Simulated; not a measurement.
# Na4Gd4S8, r2SCAN: a self-consistent calculation at fixed positions

Program: an electronic-structure code (development build), plane waves with its own PAW datasets. The cell is a slab in vacuum. It was generated, and needn't be a real material.

## Input

Lengths are in Å, energies in eV and positions fractional. Keys for the starting density, mixing and convergence are left out.

```yaml
crystal:
  lattice:
    - [6.84591, 0.0, 0.0]
    - [-1.346666, 3.900683, 0.0]
    - [0.0, 0.0, 25.090661]
  atoms:
    - { symbol: Na, position: [0.05592, 0.727034, 0.04318] }
    - { symbol: Na, position: [0.103942, 0.213022, 0.181422] }
    - { symbol: Na, position: [0.132398, 0.756092, 0.316573] }
    - { symbol: Na, position: [0.224254, 0.208798, 0.464034] }
    - { symbol: Gd, position: [0.541236, 0.037856, 0.117671] }
    - { symbol: Gd, position: [0.681719, 0.566683, 0.255432] }
    - { symbol: Gd, position: [0.626443, 0.14222, 0.385745] }
    - { symbol: Gd, position: [0.737036, 0.586445, 0.540747] }
    - { symbol: S, position: [0.69232, 0.16676, 0.011567] }
    - { symbol: S, position: [0.815007, 0.646316, 0.14233] }
    - { symbol: S, position: [0.854532, 0.181688, 0.289437] }
    - { symbol: S, position: [0.914057, 0.646908, 0.415785] }
    - { symbol: S, position: [0.259883, 0.454248, 0.096783] }
    - { symbol: S, position: [0.395923, 0.94995, 0.232196] }
    - { symbol: S, position: [0.35096, 0.373568, 0.357022] }
    - { symbol: S, position: [0.577649, 0.971428, 0.503326] }
kpoints:
  mp_grid: { grid: [3, 5, 1], shift: [0.5, 0.0, 0.0] }
magnetization:
  spin_polarized: false
scf:
  occupations: { method: fermi_dirac }
  lower_state_search: standard
hamiltonian:
  pseudopotentials: { kind: paw }
  xc: r2scan
basis:
  ecutwfc: 500
```

## Result

- Free energy: -50575.2200 eV per cell, -3160.9513 eV per atom (its zero depends on the PAW datasets)
- Energy extrapolated to zero smearing: -50574.8780 eV per cell
- Valence electrons: 156
- k-points at the start of the run: 8
- Spin: not polarised

Electrons near each atom are the smooth valence density's integral over a sphere (radii in Å: Na 1.40, Gd 1.40, S 1.32). The spheres may overlap, only waves up to 11 Å⁻¹ are summed, and the values aren't ionic charges.

| Atom | Electrons |
|---|---|
| Na 1 | 8.28 |
| Na 2 | 8.37 |
| Na 3 | 8.41 |
| Na 4 | 8.20 |
| Gd 5 | 15.73 |
| Gd 6 | 15.90 |
| Gd 7 | 15.90 |
| Gd 8 | 15.99 |
| S 9 | 5.01 |
| S 10 | 5.33 |
| S 11 | 5.56 |
| S 12 | 5.34 |
| S 13 | 5.36 |
| S 14 | 5.32 |
| S 15 | 5.40 |
| S 16 | 5.50 |

Long-wave Fourier components of the smooth valence density, as its integral over the cell times exp(-iG·r), in electrons:

| h k l | d, Å | Re | Im |
|---|---|---|---|
| 0 0 1 | 25.091 | -19.0 | -85.4 |
| 0 0 2 | 12.545 | 8.67 | -7.90 |
| 0 0 3 | 8.364 | -11.4 | -13.0 |
| 1 0 0 | 6.471 | -17.0 | 29.0 |
| 0 0 4 | 6.273 | 1.63 | -17.7 |
| 1 0 1 | 6.266 | 13.0 | -5.35 |
| 1 0 -1 | 6.266 | -1.65 | -24.8 |
| 1 0 2 | 5.751 | 1.39 | 7.01 |
| 1 0 -2 | 5.751 | -2.48 | 2.88 |
| 1 0 3 | 5.118 | -8.48 | 1.95 |
| 1 0 -3 | 5.118 | 24.0 | -8.04 |
| 0 0 5 | 5.018 | -10.6 | 6.73 |
| 1 0 4 | 4.504 | 21.8 | 8.79 |
| 1 0 -4 | 4.504 | -0.71 | 9.74 |

This state isn't known to be the ground state.
